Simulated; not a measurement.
# Mn2Ga2S4Br2, PBEsol +U: a self-consistent calculation at fixed positions

Program: an electronic-structure code (development build), plane waves with its own PAW datasets. The cell is a known structure type with other elements put in, then strained and with its atoms displaced. It was generated, and needn't be a real material.

## Input

Lengths are in Å, energies in eV and positions fractional. Keys for the starting density, mixing and convergence are left out.

```yaml
crystal:
  lattice:
    - [0.002716, 3.731218, 0.025407]
    - [6.184532, -1.861141, 0.005973]
    - [0.1351, -0.063111, -9.230006]
  atoms:
    - { symbol: Mn, position: [0.979157, 0.982454, 0.513908], spin: 4.5 }
    - { symbol: Ga, position: [0.293263, 0.605185, 0.844805], spin: 0.0 }
    - { symbol: Ga, position: [0.62062, 0.408992, 0.194014], spin: 0.0 }
    - { symbol: S, position: [0.821087, 0.834002, 0.73128], spin: 0.0 }
    - { symbol: S, position: [0.145352, 0.139733, 0.252481], spin: 0.0 }
    - { symbol: Br, position: [0.385408, 0.760792, 0.434117], spin: 0.0 }
    - { symbol: Br, position: [0.703489, 0.28186, 0.542271], spin: 0.0 }
    - { symbol: S, position: [0.354661, 0.671602, 0.064158], spin: 0.0 }
    - { symbol: S, position: [0.721847, 0.294481, 0.920952], spin: 0.0 }
    - { symbol: Mn, position: [0.030709, 0.984577, 0.03639], spin: -4.5 }
kpoints:
  mp_grid: { grid: [5, 3, 2], shift: [0.5, 0.5, 0.5] }
magnetization:
  spin_polarized: true
  magnetic_field: -7.52
scf:
  occupations: { method: gaussian, width: 0.1614 }
hamiltonian:
  pseudopotentials: { kind: paw }
  xc: pbesol
  hubbard:
    projectors: all-electron-ortho-atomic
    sites: [{ species: Mn, l: d, u_eff: 3.23 }]
basis:
  ecutwfc: 420
```

## Result

- Free energy: -24236.7659 eV per cell, -2423.6766 eV per atom (its zero depends on the PAW datasets)
- Energy extrapolated to zero smearing: -24236.7485 eV per cell
- Valence electrons: 94
- k-points at the start of the run: 15
- Spin: collinear
- Total spin moment of the cell: about 0.0 μB

Electrons near each atom are the smooth valence density's integral over a sphere (radii in Å: Mn 1.40, Ga 1.40, S 1.32, Br 1.40). The spheres may overlap, only waves up to 11 Å⁻¹ are summed, and the values aren't ionic charges. The spin moments are the program's own, from other spheres that don't overlap.

| Atom | Electrons | Spin moment, μB |
|---|---|---|
| Mn 1 | 14.37 | 3.95 |
| Ga 2 | 12.14 | 0.00 |
| Ga 3 | 11.89 | 0.02 |
| S 4 | 5.32 | -0.01 |
| S 5 | 5.47 | 0.02 |
| Br 6 | 6.19 | 0.04 |
| Br 7 | 6.10 | 0.03 |
| S 8 | 5.49 | 0.00 |
| S 9 | 5.16 | 0.00 |
| Mn 10 | 13.92 | -4.09 |

Long-wave Fourier components of the smooth valence density, as its integral over the cell times exp(-iG·r), in electrons:

| h k l | d, Å | Re | Im |
|---|---|---|---|
| 0 0 1 | 9.230 | 7.97 | -3.77 |
| 0 1 0 | 6.186 | 8.99 | 3.66 |
| 0 1 1 | 5.166 | -22.6 | 0.02 |
| 0 1 -1 | 5.111 | 0.32 | 2.24 |
| 0 0 2 | 4.615 | 15.6 | -3.90 |
| 0 1 2 | 3.720 | 17.0 | -4.75 |
| 0 1 -2 | 3.678 | 31.7 | 11.7 |
| 1 0 0 | 3.574 | 9.41 | -1.18 |
| 1 -1 0 | 3.570 | 16.9 | -0.76 |
| 1 -1 -1 | 3.349 | 13.0 | 6.39 |
| 1 0 -1 | 3.344 | -6.79 | -10.9 |
| 1 0 1 | 3.322 | 0.36 | -3.72 |
| 1 -1 1 | 3.312 | -14.5 | -7.88 |
| 0 2 0 | 3.093 | 14.8 | 4.17 |

This state isn't known to be the ground state.
